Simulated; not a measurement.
# Ge2Nd2Co2, PBE: a self-consistent calculation at fixed positions

Program: an electronic-structure code (development build), plane waves with its own PAW datasets. The cell matches entry 1528195 of the Crystallography Open Database, at 1.024 times its volume per atom.

## Input

Lengths are in Å, energies in eV and positions fractional. Keys for the starting density, mixing and convergence are left out.

```yaml
crystal:
  lattice:
    - [4.17346, 0.0, 0.0]
    - [0.0, 4.17346, 0.0]
    - [0.0, 0.0, 6.839838]
  atoms:
    - { symbol: Ge, position: [0.0, 0.5, 0.81] }
    - { symbol: Ge, position: [0.5, 0.0, 0.19] }
    - { symbol: Nd, position: [0.0, 0.5, 0.31] }
    - { symbol: Nd, position: [0.5, 0.0, 0.69] }
    - { symbol: Co, position: [0.0, 0.0, 0.0] }
    - { symbol: Co, position: [0.5, 0.5, 0.0] }
kpoints:
  mp_grid: { grid: [4, 4, 3], shift: [0.5, 0.5, 0.5] }
magnetization:
  spin_polarized: false
scf:
  occupations: { method: fermi_dirac }
  lower_state_search: "off"
hamiltonian:
  pseudopotentials: { kind: paw }
  xc: pbe
basis:
  ecutwfc: 420
```

## Result

- Free energy: -33504.6801 eV per cell, -5584.1134 eV per atom (its zero depends on the PAW datasets)
- Energy extrapolated to zero smearing: -33504.0638 eV per cell
- Valence electrons: 90
- k-points at the start of the run: 6
- Spin: not polarised

Electrons near each atom are the smooth valence density's integral over a sphere (radii in Å: Ge 1.40, Nd 1.40, Co 1.39). The spheres may overlap, only waves up to 11 Å⁻¹ are summed, and the values aren't ionic charges.

| Atom | Electrons |
|---|---|
| Ge 1 | 13.25 |
| Ge 2 | 13.25 |
| Nd 3 | 11.54 |
| Nd 4 | 11.54 |
| Co 5 | 16.88 |
| Co 6 | 16.88 |

Long-wave Fourier components of the smooth valence density, as its integral over the cell times exp(-iG·r), in electrons:

| h k l | d, Å | Re | Im |
|---|---|---|---|
| 0 0 1 | 6.840 | 32.8 | 0.00 |
| 0 1 1 | 3.563 | 0.00 | -4.99 |
| 0 1 -1 | 3.563 | 0.00 | 4.99 |
| 1 0 1 | 3.563 | 0.00 | 4.99 |
| 1 0 -1 | 3.563 | 0.00 | -4.99 |
| 0 0 2 | 3.420 | 0.28 | 0.00 |
| 1 1 0 | 2.951 | -6.87 | 0.00 |
| 1 -1 0 | 2.951 | -6.87 | 0.00 |
| 1 1 1 | 2.710 | 21.4 | 0.00 |
| 1 1 -1 | 2.710 | 21.4 | 0.00 |
| 1 -1 1 | 2.710 | 21.4 | 0.00 |
| 1 -1 -1 | 2.710 | 21.4 | 0.00 |
| 0 1 2 | 2.645 | 0.00 | -19.7 |
| 0 1 -2 | 2.645 | 0.00 | 19.7 |

This state isn't known to be the ground state.
